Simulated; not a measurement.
# Bi2Cd2I2Se4, PBE: a self-consistent calculation at fixed positions

Program: an electronic-structure code (development build), plane waves with its own PAW datasets. The cell is strained, with displaced atoms. It was generated, and needn't be a real material.

## Input

Lengths are in Å, energies in eV and positions fractional. Keys for the starting density, mixing and convergence are left out.

```yaml
crystal:
  lattice:
    - [-0.019602, 4.171026, 0.038689]
    - [6.840181, -2.117449, -0.088236]
    - [0.259379, -0.094794, -10.229194]
  atoms:
    - { symbol: Bi, position: [0.29431, 0.560808, 0.301869] }
    - { symbol: Bi, position: [0.70288, 0.430316, 0.681924] }
    - { symbol: Cd, position: [0.986438, 0.005122, 0.509589] }
    - { symbol: Cd, position: [0.016196, 0.980972, 0.997778] }
    - { symbol: I, position: [0.395095, 0.72542, 0.913303] }
    - { symbol: I, position: [0.639877, 0.27204, 0.078873] }
    - { symbol: Se, position: [0.932442, 0.830749, 0.242865] }
    - { symbol: Se, position: [0.045298, 0.144129, 0.756178] }
    - { symbol: Se, position: [0.331591, 0.728331, 0.564638] }
    - { symbol: Se, position: [0.644236, 0.28625, 0.444061] }
kpoints:
  mp_grid: { grid: [5, 3, 2], shift: [0.5, 0.5, 0.5] }
magnetization:
  spin_polarized: false
scf:
  occupations: { method: gaussian, width: 0.0213 }
  lower_state_search: "off"
hamiltonian:
  pseudopotentials: { kind: paw }
  xc: pbe
basis:
  ecutwfc: 420
```

## Result

- Free energy: -78208.3512 eV per cell, -7820.8351 eV per atom (its zero depends on the PAW datasets)
- Energy extrapolated to zero smearing: -78208.3512 eV per cell
- Valence electrons: 168
- k-points at the start of the run: 15
- Spin: not polarised

Electrons near each atom are the smooth valence density's integral over a sphere (radii in Å: Bi 1.40, Cd 1.40, I 1.40, Se 1.40). The spheres may overlap, only waves up to 11 Å⁻¹ are summed, and the values aren't ionic charges.

| Atom | Electrons |
|---|---|
| Bi 1 | 12.61 |
| Bi 2 | 12.67 |
| Cd 3 | 18.58 |
| Cd 4 | 18.71 |
| I 5 | 15.12 |
| I 6 | 15.10 |
| Se 7 | 14.97 |
| Se 8 | 14.97 |
| Se 9 | 14.91 |
| Se 10 | 14.99 |

Long-wave Fourier components of the smooth valence density, as its integral over the cell times exp(-iG·r), in electrons:

| h k l | d, Å | Re | Im |
|---|---|---|---|
| 0 0 1 | 10.225 | -9.51 | 2.38 |
| 0 1 0 | 6.826 | 19.2 | 2.41 |
| 0 1 1 | 5.772 | 17.8 | 7.11 |
| 0 1 -1 | 5.587 | 1.80 | -0.85 |
| 0 0 2 | 5.112 | 23.9 | -3.87 |
| 0 1 2 | 4.163 | 17.5 | -2.83 |
| 0 1 -2 | 4.024 | 33.2 | -0.67 |
| 1 -1 0 | 3.998 | 16.4 | -2.26 |
| 1 0 0 | 3.979 | 17.4 | 2.25 |
| 1 -1 -1 | 3.760 | 18.6 | -1.52 |
| 1 0 -1 | 3.717 | -6.40 | -1.59 |
| 1 0 1 | 3.699 | 8.07 | -0.36 |
| 1 -1 1 | 3.689 | -7.14 | -0.35 |
| 0 2 0 | 3.413 | -11.8 | 3.40 |

This state isn't known to be the ground state.
